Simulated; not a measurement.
# Sn4Nb10Si2, PBEsol: a self-consistent calculation at fixed positions

Program: an electronic-structure code (development build), plane waves with its own PAW datasets. The cell is a slab in vacuum. It was generated, and needn't be a real material.

## Input

Lengths are in Å, energies in eV and positions fractional. Keys for the starting density, mixing and convergence are left out.

```yaml
crystal:
  lattice:
    - [5.286117, 0.0, 0.0]
    - [2.63473, 7.15279, 0.0]
    - [0.0, 0.0, 22.62349901]
  atoms:
    - { symbol: Sn, position: [0.53985, 0.478689, 0.41063265] }
    - { symbol: Sn, position: [0.758955, 0.113677, 0.61656903] }
    - { symbol: Sn, position: [0.045348, 0.484018, 0.50899744] }
    - { symbol: Sn, position: [0.456856, 0.797525, 0.61802482] }
    - { symbol: Nb, position: [0.912374, 0.840259, 0.54865456] }
    - { symbol: Nb, position: [0.929417, 0.72558, 0.41011452] }
    - { symbol: Nb, position: [0.752181, 0.134183, 0.37702421] }
    - { symbol: Nb, position: [0.705223, 0.25161, 0.50233363] }
    - { symbol: Nb, position: [0.175773, 0.275108, 0.4117837] }
    - { symbol: Nb, position: [0.362431, 0.858984, 0.37571553] }
    - { symbol: Nb, position: [0.447049, 0.694503, 0.50737675] }
    - { symbol: Nb, position: [0.199179, 0.144191, 0.54514482] }
    - { symbol: Nb, position: [0.291164, 0.47693, 0.62428447] }
    - { symbol: Nb, position: [0.804065, 0.509684, 0.61690448] }
    - { symbol: Si, position: [0.046666, 0.992712, 0.45932116] }
    - { symbol: Si, position: [0.561238, 0.969836, 0.45943918] }
kpoints:
  mp_grid: { grid: [4, 3, 1], shift: [0.0, 0.0, 0.0] }
magnetization:
  spin_polarized: false
scf:
  occupations: { method: cold, width: 0.0472 }
  lower_state_search: "off"
hamiltonian:
  pseudopotentials: { kind: paw }
  xc: pbesol
efield:
  axis: 3
  dipole_correction: true
basis:
  ecutwfc: 420
```

## Result

- Free energy: -69987.6536 eV per cell, -4374.2283 eV per atom (its zero depends on the PAW datasets)
- Energy extrapolated to zero smearing: -69987.6538 eV per cell
- Valence electrons: 194
- k-points at the start of the run: 7
- Spin: not polarised

Electrons near each atom are the smooth valence density's integral over a sphere (radii in Å: Sn 1.40, Nb 1.40, Si 1.40). The spheres may overlap, only waves up to 11 Å⁻¹ are summed, and the values aren't ionic charges.

| Atom | Electrons |
|---|---|
| Sn 1 | 12.69 |
| Sn 2 | 12.50 |
| Sn 3 | 12.81 |
| Sn 4 | 12.70 |
| Nb 5 | 11.60 |
| Nb 6 | 11.41 |
| Nb 7 | 11.48 |
| Nb 8 | 11.68 |
| Nb 9 | 11.37 |
| Nb 10 | 11.41 |
| Nb 11 | 11.51 |
| Nb 12 | 11.55 |
| Nb 13 | 11.35 |
| Nb 14 | 11.71 |
| Si 15 | 4.34 |
| Si 16 | 4.05 |

Long-wave Fourier components of the smooth valence density, as its integral over the cell times exp(-iG·r), in electrons:

| h k l | d, Å | Re | Im |
|---|---|---|---|
| 0 0 1 | 22.623 | -163 | 4.30 |
| 0 0 2 | 11.312 | 85.9 | -5.43 |
| 0 0 3 | 7.541 | -5.28 | 3.07 |
| 0 1 0 | 7.153 | -7.49 | 0.93 |
| 0 1 1 | 6.820 | 4.35 | -7.21 |
| 0 1 -1 | 6.820 | 10.1 | 7.02 |
| 0 1 2 | 6.045 | -1.78 | 5.17 |
| 0 1 -2 | 6.045 | -11.0 | -8.83 |
| 0 0 4 | 5.656 | -42.1 | -0.20 |
| 0 1 3 | 5.190 | 0.36 | 5.14 |
| 0 1 -3 | 5.190 | 9.48 | 1.97 |
| 1 0 0 | 4.960 | -2.59 | 7.76 |
| 1 1 0 | 4.957 | 9.54 | -3.31 |
| 1 0 1 | 4.845 | -3.80 | -5.58 |

This state isn't known to be the ground state.
